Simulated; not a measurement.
# O8Mg2Na4Sn2, a composed functional: a self-consistent calculation at fixed positions

Program: an electronic-structure code (development build), plane waves with its own PAW datasets. The cell is a known structure type with other elements put in, then strained and with its atoms displaced. It was generated, and needn't be a real material.

## Input

Lengths are in Å, energies in eV and positions fractional. Keys for the starting density, mixing and convergence are left out.

```yaml
crystal:
  lattice:
    - [7.481645, 0.034473, 0.015097]
    - [0.02695, 5.792111, -0.056684]
    - [0.014253, -0.054355, 5.405207]
  atoms:
    - { symbol: O, position: [0.715733, 0.602939, 0.433429] }
    - { symbol: O, position: [0.215314, 0.407368, 0.935056] }
    - { symbol: O, position: [0.273404, 0.711194, 0.307969] }
    - { symbol: O, position: [0.7765, 0.282839, 0.810641] }
    - { symbol: Mg, position: [0.001143, 0.181249, 0.006061] }
    - { symbol: Mg, position: [0.50211, 0.81423, 0.495357] }
    - { symbol: O, position: [0.940157, 0.216441, 0.356326] }
    - { symbol: O, position: [0.433707, 0.78622, 0.865344] }
    - { symbol: O, position: [0.555608, 0.158183, 0.428191] }
    - { symbol: O, position: [0.058496, 0.843364, 0.927034] }
    - { symbol: Na, position: [0.494506, 0.18297, 0.997153] }
    - { symbol: Na, position: [0.991399, 0.814692, 0.486784] }
    - { symbol: Na, position: [0.747808, 0.672885, 0.984921] }
    - { symbol: Na, position: [0.247045, 0.325774, 0.485446] }
    - { symbol: Sn, position: [0.247514, 0.684293, 0.005394] }
    - { symbol: Sn, position: [0.74234, 0.316439, 0.500843] }
kpoints:
  mp_grid: { grid: [3, 3, 4], shift: [0.5, 0.5, 0.5] }
magnetization:
  spin_polarized: false
scf:
  occupations: { method: fermi_dirac }
  lower_state_search: "off"
hamiltonian:
  pseudopotentials: { kind: paw }
  xc: { exchange: { slater: 0.53, rpw86: 0.47 }, correlation: pbe }
basis:
  ecutwfc: 420
```

## Result

- Free energy: -26072.3078 eV per cell, -1629.5192 eV per atom (its zero depends on the PAW datasets)
- Energy extrapolated to zero smearing: -26072.3078 eV per cell
- Valence electrons: 132
- k-points at the start of the run: 18
- Spin: not polarised

Electrons near each atom are the smooth valence density's integral over a sphere (radii in Å: O 0.95, Mg 1.40, Na 1.40, Sn 1.40). The spheres may overlap, only waves up to 11 Å⁻¹ are summed, and the values aren't ionic charges.

| Atom | Electrons |
|---|---|
| O 1 | 5.86 |
| O 2 | 5.92 |
| O 3 | 5.94 |
| O 4 | 5.87 |
| Mg 5 | 9.51 |
| Mg 6 | 9.40 |
| O 7 | 5.83 |
| O 8 | 5.87 |
| O 9 | 5.85 |
| O 10 | 5.84 |
| Na 11 | 8.34 |
| Na 12 | 8.34 |
| Na 13 | 8.29 |
| Na 14 | 8.29 |
| Sn 15 | 15.68 |
| Sn 16 | 15.10 |

Long-wave Fourier components of the smooth valence density, as its integral over the cell times exp(-iG·r), in electrons:

| h k l | d, Å | Re | Im |
|---|---|---|---|
| 1 0 0 | 7.481 | -0.16 | -0.15 |
| 0 1 0 | 5.791 | -6.31 | 0.34 |
| 0 0 1 | 5.404 | 0.39 | -1.61 |
| 1 1 0 | 4.600 | 16.9 | -4.81 |
| 1 -1 0 | 4.559 | -16.5 | 5.26 |
| 1 0 1 | 4.391 | 4.48 | -19.9 |
| 1 0 -1 | 4.371 | 9.69 | -16.7 |
| 0 1 -1 | 3.991 | 0.29 | 8.30 |
| 0 1 1 | 3.913 | 0.30 | 7.97 |
| 2 0 0 | 3.741 | -7.50 | -1.27 |
| 1 1 -1 | 3.525 | 1.75 | 5.00 |
| 1 -1 1 | 3.517 | 2.50 | 4.45 |
| 1 1 1 | 3.481 | 3.58 | 3.66 |
| 1 -1 -1 | 3.453 | -0.24 | 5.61 |

This state isn't known to be the ground state.
